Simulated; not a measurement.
# CuO6TeBa2, PBE: a self-consistent calculation at fixed positions

Program: an electronic-structure code (development build), plane waves with its own PAW datasets. The cell matches entry 1521262 of the Crystallography Open Database, at 1.046 times its volume per atom.

## Input

Lengths are in Å, energies in eV and positions fractional. Keys for the starting density, mixing and convergence are left out.

```yaml
crystal:
  lattice:
    - [0.0, 5.674695, 0.0]
    - [5.674695, 0.0, 0.0]
    - [2.837347, 2.837347, -4.386537]
  atoms:
    - { symbol: Cu, position: [0.0, 0.0, 0.0] }
    - { symbol: O, position: [0.244, 0.263, 0.0] }
    - { symbol: O, position: [0.263, 0.756, 0.0] }
    - { symbol: O, position: [0.756, 0.737, 0.0] }
    - { symbol: O, position: [0.737, 0.244, 0.0] }
    - { symbol: Te, position: [0.5, 0.5, 0.0] }
    - { symbol: O, position: [0.281, 0.281, 0.438] }
    - { symbol: O, position: [0.719, 0.719, 0.562] }
    - { symbol: Ba, position: [0.75, 0.25, 0.5] }
    - { symbol: Ba, position: [0.25, 0.75, 0.5] }
kpoints:
  mp_grid: { grid: [4, 4, 4], shift: [0.0, 0.0, 0.0] }
magnetization:
  spin_polarized: false
scf:
  occupations: { method: fermi_dirac, width: 0.0571 }
  lower_state_search: "off"
hamiltonian:
  pseudopotentials: { kind: paw }
  xc: pbe
basis:
  ecutwfc: 420
```

## Result

- Free energy: -28911.2877 eV per cell, -2891.1288 eV per atom (its zero depends on the PAW datasets)
- Energy extrapolated to zero smearing: -28911.2697 eV per cell
- Valence electrons: 91
- k-points at the start of the run: 14
- Spin: not polarised

Electrons near each atom are the smooth valence density's integral over a sphere (radii in Å: Cu 1.40, O 0.95, Te 1.40, Ba 1.40). The spheres may overlap, only waves up to 11 Å⁻¹ are summed, and the values aren't ionic charges.

| Atom | Electrons |
|---|---|
| Cu 1 | 18.52 |
| O 2 | 5.69 |
| O 3 | 5.69 |
| O 4 | 5.69 |
| O 5 | 5.69 |
| Te 6 | 15.11 |
| O 7 | 5.71 |
| O 8 | 5.71 |
| Ba 9 | 7.38 |
| Ba 10 | 7.38 |

Long-wave Fourier components of the smooth valence density, as its integral over the cell times exp(-iG·r), in electrons:

| h k l | d, Å | Re | Im |
|---|---|---|---|
| 0 1 0 | 4.765 | 1.90 | 0.00 |
| 0 1 1 | 4.765 | 1.90 | 0.00 |
| 1 0 0 | 4.765 | 1.90 | 0.00 |
| 1 0 1 | 4.765 | 1.90 | 0.00 |
| 0 0 1 | 4.386 | 28.0 | 0.00 |
| 1 -1 0 | 4.013 | 26.9 | 0.00 |
| 1 1 1 | 4.013 | 26.9 | 0.00 |
| 1 -1 1 | 2.961 | 21.7 | 0.00 |
| 1 -1 -1 | 2.961 | 21.7 | 0.00 |
| 1 1 0 | 2.961 | 21.7 | 0.00 |
| 1 1 2 | 2.961 | 21.7 | 0.00 |
| 0 2 1 | 2.837 | 20.4 | 0.00 |
| 2 0 1 | 2.837 | 20.4 | 0.00 |
| 0 1 2 | 2.599 | 9.56 | 0.00 |

This state isn't known to be the ground state.
